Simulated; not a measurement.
# F6ReNa2, r2SCAN: a self-consistent calculation at fixed positions

Program: an electronic-structure code (development build), plane waves with its own PAW datasets. The cell is a known structure type with other elements put in, at an estimated volume. It was generated, and needn't be a real material.

## Input

Lengths are in Å, energies in eV and positions fractional. Keys for the starting density, mixing and convergence are left out.

```yaml
crystal:
  lattice:
    - [2.6994, 4.675495, 0.0]
    - [-2.6994, 4.675495, 0.0]
    - [0.0, 0.0, 4.234371]
  atoms:
    - { symbol: F, position: [0.1617, 0.6766, 0.7724] }
    - { symbol: F, position: [0.1617, 0.1617, 0.7724] }
    - { symbol: F, position: [0.6766, 0.1617, 0.7724] }
    - { symbol: F, position: [0.8383, 0.3234, 0.2276] }
    - { symbol: F, position: [0.3234, 0.8383, 0.2276] }
    - { symbol: F, position: [0.8383, 0.8383, 0.2276] }
    - { symbol: Re, position: [0.0, 0.0, 0.0] }
    - { symbol: Na, position: [0.3333, 0.3334, 0.3007] }
    - { symbol: Na, position: [0.6667, 0.6666, 0.6993] }
kpoints:
  mp_grid: { grid: [4, 4, 4], shift: [0.0, 0.0, 0.5] }
magnetization:
  spin_polarized: false
scf:
  occupations: { method: fermi_dirac }
  lower_state_search: "off"
hamiltonian:
  pseudopotentials: { kind: paw }
  xc: r2scan
basis:
  ecutwfc: 500
```

## Result

- Free energy: -18718.4537 eV per cell, -2079.8282 eV per atom (its zero depends on the PAW datasets)
- Energy extrapolated to zero smearing: -18718.2801 eV per cell
- Valence electrons: 75
- k-points at the start of the run: 20
- Spin: not polarised

Electrons near each atom are the smooth valence density's integral over a sphere (radii in Å: F 0.96, Re 1.40, Na 1.40). The spheres may overlap, only waves up to 11 Å⁻¹ are summed, and the values aren't ionic charges.

| Atom | Electrons |
|---|---|
| F 1 | 6.88 |
| F 2 | 6.88 |
| F 3 | 6.88 |
| F 4 | 6.88 |
| F 5 | 6.88 |
| F 6 | 6.88 |
| Re 7 | 16.28 |
| Na 8 | 8.16 |
| Na 9 | 8.16 |

Long-wave Fourier components of the smooth valence density, as its integral over the cell times exp(-iG·r), in electrons:

| h k l | d, Å | Re | Im |
|---|---|---|---|
| 0 1 0 | 4.676 | 11.4 | 0.00 |
| 1 1 0 | 4.676 | 11.4 | 0.00 |
| 1 0 0 | 4.676 | 11.4 | 0.00 |
| 0 0 1 | 4.234 | 11.2 | 0.00 |
| 0 1 1 | 3.139 | 9.44 | 0.00 |
| 0 1 -1 | 3.139 | 13.6 | 0.00 |
| 1 0 1 | 3.139 | 9.44 | 0.00 |
| 1 0 -1 | 3.139 | 13.7 | 0.00 |
| 1 1 1 | 3.139 | 13.7 | 0.00 |
| 1 1 -1 | 3.139 | 9.44 | 0.00 |
| 1 2 0 | 2.699 | 9.78 | 0.00 |
| 1 -1 0 | 2.699 | 9.78 | 0.00 |
| 2 1 0 | 2.699 | 9.78 | 0.00 |
| 0 2 0 | 2.338 | -13.7 | 0.00 |

This state isn't known to be the ground state.
